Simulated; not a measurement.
# Fe2Li2S4, r2SCAN +U: a self-consistent calculation at fixed positions

Program: an electronic-structure code (development build), plane waves with its own PAW datasets. The cell is a known structure type with other elements put in, at an estimated volume. It was generated, and needn't be a real material.

## Input

Lengths are in Å, energies in eV and positions fractional. Keys for the starting density, mixing and convergence are left out.

```yaml
crystal:
  lattice:
    - [0.8720163, -5.03192993, 2.9020972]
    - [-0.8720163, 1.52263259, 2.9020972]
    - [6.59447598, 0.0, 0.0]
  atoms:
    - { symbol: Fe, position: [0.0, 0.0, 0.0], spin: 4.0 }
    - { symbol: Fe, position: [0.5, 0.5, 0.0], spin: 4.0 }
    - { symbol: Li, position: [0.25, 0.25, 0.5] }
    - { symbol: Li, position: [0.75, 0.75, 0.5] }
    - { symbol: S, position: [0.368, 0.896, 0.792] }
    - { symbol: S, position: [0.868, 0.396, 0.792] }
    - { symbol: S, position: [0.132, 0.604, 0.208] }
    - { symbol: S, position: [0.632, 0.104, 0.208] }
kpoints:
  mp_grid: { grid: [3, 6, 3], shift: [0.0, 0.5, 0.0] }
magnetization:
  spin_polarized: true
scf:
  occupations: { method: fermi_dirac }
hamiltonian:
  pseudopotentials: { kind: paw }
  xc: r2scan
  hubbard:
    projectors: all-electron-ortho-atomic
    sites: [{ species: Fe, l: d, u_eff: 6.23 }]
basis:
  ecutwfc: 500
```

## Result

- Free energy: -13006.9660 eV per cell, -1625.8708 eV per atom (its zero depends on the PAW datasets)
- Energy extrapolated to zero smearing: -13006.9238 eV per cell
- Valence electrons: 62
- k-points at the start of the run: 27 (the crystal's symmetry wasn't imposed)
- Spin: collinear
- Total spin moment of the cell: about 6.0 μB

Electrons near each atom are the smooth valence density's integral over a sphere (radii in Å: Fe 1.40, Li 1.40, S 1.32). The spheres may overlap, only waves up to 11 Å⁻¹ are summed, and the values aren't ionic charges. The spin moments are the program's own, from other spheres that don't overlap.

| Atom | Electrons | Spin moment, μB |
|---|---|---|
| Fe 1 | 15.68 | 3.34 |
| Fe 2 | 15.68 | 3.34 |
| Li 3 | 2.59 | 0.02 |
| Li 4 | 2.59 | 0.02 |
| S 5 | 5.49 | -0.21 |
| S 6 | 5.49 | -0.21 |
| S 7 | 5.49 | -0.21 |
| S 8 | 5.49 | -0.21 |

Long-wave Fourier components of the smooth valence density, as the integral over the cell of the density times exp(-iG·r), in electrons:

| h k l | d, Å | Re | Im |
|---|---|---|---|
| 0 0 1 | 6.297 | 29.3 | 0.00 |
| 0 1 0 | 3.275 | -0.04 | 0.00 |
| 0 1 -1 | 3.275 | 0.04 | 0.00 |
| 0 0 2 | 3.148 | 17.1 | 0.00 |
| 1 -1 1 | 2.902 | 17.8 | 0.00 |
| 1 1 0 | 2.902 | 17.8 | 0.00 |
| 2 0 0 | 2.902 | 17.7 | 0.00 |
| 1 -1 0 | 2.804 | 16.0 | 0.00 |
| 1 1 -1 | 2.804 | 16.0 | 0.00 |
| 2 0 1 | 2.804 | 15.9 | 0.00 |
| 0 1 1 | 2.638 | -0.13 | 0.00 |
| 0 1 -2 | 2.638 | 0.13 | 0.00 |
| 1 -1 2 | 2.494 | 30.2 | 0.00 |
| 1 1 1 | 2.494 | 30.2 | 0.00 |

This state isn't known to be the ground state.
